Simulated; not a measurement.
# Pu2, r2SCAN +U with spin-orbit coupling: a self-consistent calculation at fixed positions

Program: an electronic-structure code (development build), plane waves with its own PAW datasets. The cell is a known structure type with other elements put in, at an estimated volume. It was generated, and needn't be a real material.

## Input

Lengths are in Å, energies in eV and positions fractional. Keys for the starting density, mixing and convergence are left out.

```yaml
crystal:
  lattice:
    - [0.0, 0.0, 3.276814]
    - [-3.979854, 3.979854, 0.0]
    - [1.989927, 1.989927, -1.638407]
  atoms:
    - { symbol: Pu, position: [0.0, 0.0, 0.0], spin: 5, spin_axis: [0.61109, 0.61109, -0.50314] }
    - { symbol: Pu, position: [0.5, 0.5, 0.0], spin: -5, spin_axis: [0.61109, 0.61109, -0.50314] }
kpoints:
  mp_grid: { grid: [6, 3, 6], shift: [0.0, 0.5, 0.5] }
magnetization:
  noncollinear: true
  spin_orbit: true
scf:
  occupations: { method: fermi_dirac }
hamiltonian:
  pseudopotentials: { kind: paw_fr }
  xc: r2scan
  hubbard:
    projectors: all-electron-ortho-atomic
    sites: [{ species: Pu, l: f, u_eff: 4.15 }]
basis:
  ecutwfc: 500
```

## Result

- Free energy: -30099.4343 eV per cell, -15049.7171 eV per atom (its zero depends on the PAW datasets)
- Energy extrapolated to zero smearing: -30099.3998 eV per cell
- Valence electrons: 32
- k-points at the start of the run: 36
- Spin: spinor wavefunctions
- Total spin moment of the cell: about (0.0, 0.0, 0.0) μB

Electrons near each atom are the smooth valence density's integral over a sphere (radii in Å: Pu 1.40). The spheres may overlap, only waves up to 11 Å⁻¹ are summed, and the values aren't ionic charges. The spin moments are the program's own, under a smooth weight round each atom that overlaps its neighbours', so an atom can show some of a neighbour's spin and they needn't add up to the total.

| Atom | Electrons | Spin moment (x, y, z), μB |
|---|---|---|
| Pu 1 | 13.42 | 2.62, 2.62, -2.16 |
| Pu 2 | 13.42 | -2.62, -2.62, 2.16 |

Eigenvalues of the Hubbard occupation matrices (spin and orbital together):

- Pu 1 5f: 0.01 0.01 0.01 0.01 0.01 0.01 0.02 0.03 0.04 0.97 0.98 0.98 0.99 0.99
- Pu 2 5f: 0.01 0.01 0.01 0.01 0.01 0.01 0.02 0.03 0.04 0.97 0.98 0.98 0.99 0.99

Long-wave Fourier components of the smooth valence density, as the integral over the cell of the density times exp(-iG·r), in electrons:

| h k l | d, Å | Re | Im |
|---|---|---|---|
| 0 0 1 | 2.814 | 13.5 | 0.00 |
| 0 2 0 | 2.814 | 13.3 | 0.00 |
| 1 1 0 | 2.530 | 11.4 | 0.00 |
| 1 1 -1 | 2.530 | 11.4 | 0.00 |
| 1 -1 0 | 2.530 | 11.4 | 0.00 |
| 1 -1 -1 | 2.530 | 11.4 | 0.00 |
| 0 2 1 | 1.990 | 6.92 | 0.00 |
| 0 2 -1 | 1.990 | 6.92 | 0.00 |
| 2 0 -1 | 1.638 | 3.81 | 0.00 |
| 1 1 1 | 1.564 | 2.98 | 0.00 |
| 1 1 -2 | 1.564 | 2.80 | 0.00 |
| 1 3 0 | 1.564 | 2.71 | 0.00 |
| 1 -3 0 | 1.564 | 2.71 | 0.00 |
| 1 -3 -1 | 1.564 | 2.86 | 0.00 |

This state isn't known to be the ground state. An open f shell has many self-consistent states, and a run often ends in a higher one.
